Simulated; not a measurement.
# MgW2Be2, PBE: a self-consistent calculation at fixed positions

Program: an electronic-structure code (development build), plane waves with its own PAW datasets. The cell is a known structure type with other elements put in, at an estimated volume. It was generated, and needn't be a real material.

## Input

Lengths are in Å, energies in eV and positions fractional. Keys for the starting density, mixing and convergence are left out.

```yaml
crystal:
  lattice:
    - [1.626909, 2.817883, 0.0]
    - [-1.626909, 2.817883, 0.0]
    - [0.0, 0.0, 5.601943]
  atoms:
    - { symbol: Mg, position: [0.0, 0.0, 0.0] }
    - { symbol: W, position: [0.33333, 0.33334, 0.2759] }
    - { symbol: W, position: [0.66667, 0.66666, 0.7241] }
    - { symbol: Be, position: [0.33333, 0.33334, 0.622] }
    - { symbol: Be, position: [0.66667, 0.66666, 0.378] }
kpoints:
  mp_grid: { grid: [6, 6, 3], shift: [0.0, 0.0, 0.0] }
magnetization:
  spin_polarized: false
scf:
  occupations: { method: cold, width: 0.1672 }
  lower_state_search: "off"
hamiltonian:
  pseudopotentials: { kind: paw }
  xc: pbe
basis:
  ecutwfc: 420
```

## Result

- Free energy: -22864.7298 eV per cell, -4572.9460 eV per atom (its zero depends on the PAW datasets)
- Energy extrapolated to zero smearing: -22864.7301 eV per cell
- Valence electrons: 42
- k-points at the start of the run: 17
- Spin: not polarised

Electrons near each atom are the smooth valence density's integral over a sphere (radii in Å: Mg 1.40, W 1.40, Be 1.31). The spheres may overlap, only waves up to 11 Å⁻¹ are summed, and the values aren't ionic charges.

| Atom | Electrons |
|---|---|
| Mg 1 | 10.29 |
| W 2 | 13.36 |
| W 3 | 13.36 |
| Be 4 | 4.85 |
| Be 5 | 4.85 |

Long-wave Fourier components of the smooth valence density, as its integral over the cell times exp(-iG·r), in electrons:

| h k l | d, Å | Re | Im |
|---|---|---|---|
| 0 0 1 | 5.602 | 2.90 | 0.00 |
| 0 1 0 | 2.818 | -0.58 | 0.00 |
| 1 1 0 | 2.818 | -0.58 | 0.00 |
| 1 0 0 | 2.818 | -0.58 | 0.00 |
| 0 0 2 | 2.801 | -6.04 | 0.00 |
| 0 1 1 | 2.517 | -1.66 | 0.00 |
| 0 1 -1 | 2.517 | 17.3 | 0.00 |
| 1 1 1 | 2.517 | 17.3 | 0.00 |
| 1 1 -1 | 2.517 | -1.66 | 0.00 |
| 1 0 1 | 2.517 | -1.66 | 0.00 |
| 1 0 -1 | 2.517 | 17.3 | 0.00 |
| 0 1 2 | 1.986 | 11.3 | 0.00 |
| 0 1 -2 | 1.986 | 7.35 | 0.00 |
| 1 1 2 | 1.986 | 7.35 | 0.00 |

This state isn't known to be the ground state.
